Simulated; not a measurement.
# PLiS4Zn, r2SCAN0: a self-consistent calculation at fixed positions

Program: an electronic-structure code (development build), plane waves with its own PAW datasets. The cell is strained, with displaced atoms. It was generated, and needn't be a real material.

## Input

Lengths are in Å, energies in eV and positions fractional. Keys for the starting density, mixing and convergence are left out.

```yaml
crystal:
  lattice:
    - [0.003116, 5.571658, 0.034348]
    - [5.618314, 0.003116, 0.016223]
    - [2.798113, 2.760707, -4.257848]
  atoms:
    - { symbol: P, position: [0.758037, 0.256751, 0.487956] }
    - { symbol: Li, position: [0.498788, 0.497779, 0.993552] }
    - { symbol: S, position: [0.414766, 0.907874, 0.732302] }
    - { symbol: S, position: [0.075654, 0.153435, 0.277891] }
    - { symbol: S, position: [0.859665, 0.350221, 0.725648] }
    - { symbol: S, position: [0.646455, 0.580417, 0.267347] }
    - { symbol: Zn, position: [0.006322, 0.001149, 0.00772] }
kpoints:
  mp_grid: { grid: [2, 2, 3], shift: [0, 0, 0] }
magnetization:
  spin_polarized: false
scf:
  occupations: { method: fermi_dirac }
hamiltonian:
  pseudopotentials: { kind: paw }
  xc: r2scan0
basis:
  ecutwfc: 500
```

## Result

The hybrid ran on the mesh above. Its free energy and density were then corrected to a 4×4×4 mesh, by adding the change that an r2SCAN run showed between the two meshes.

- Free energy: -7915.8199 eV per cell, -1130.8314 eV per atom (its zero depends on the PAW datasets)
- Valence electrons: 44
- k-points at the start of the run: 8
- Spin: not polarised

Electrons near each atom are the smooth valence density's integral over a sphere (radii in Å: P 1.39, Li 1.40, S 1.32, Zn 1.40). The spheres may overlap, only waves up to 11 Å⁻¹ are summed, and the values aren't ionic charges.

| Atom | Electrons |
|---|---|
| P 1 | 6.06 |
| Li 2 | 3.22 |
| S 3 | 5.54 |
| S 4 | 5.75 |
| S 5 | 5.63 |
| S 6 | 5.64 |
| Zn 7 | 11.46 |

Long-wave Fourier components of the smooth valence density, as the integral over the cell of the density times exp(-iG·r), in electrons:

| h k l | d, Å | Re | Im |
|---|---|---|---|
| 0 1 0 | 4.710 | 7.37 | -5.75 |
| 1 0 0 | 4.697 | 8.13 | 5.23 |
| 0 1 1 | 4.685 | 7.27 | 5.47 |
| 1 0 1 | 4.644 | 7.74 | -6.45 |
| 0 0 1 | 4.283 | 6.89 | -0.55 |
| 1 1 1 | 3.958 | 8.56 | -0.49 |
| 1 -1 0 | 3.954 | 8.33 | 0.33 |
| 1 1 0 | 2.926 | 11.9 | -10.3 |
| 1 -1 -1 | 2.912 | 11.7 | 9.17 |
| 1 -1 1 | 2.898 | 11.5 | -9.97 |
| 1 1 2 | 2.888 | 11.5 | 8.45 |
| 0 2 1 | 2.809 | 2.90 | -0.59 |
| 2 0 1 | 2.786 | 2.72 | -1.05 |
| 1 0 -1 | 2.554 | 5.48 | 0.07 |

This state isn't known to be the ground state.
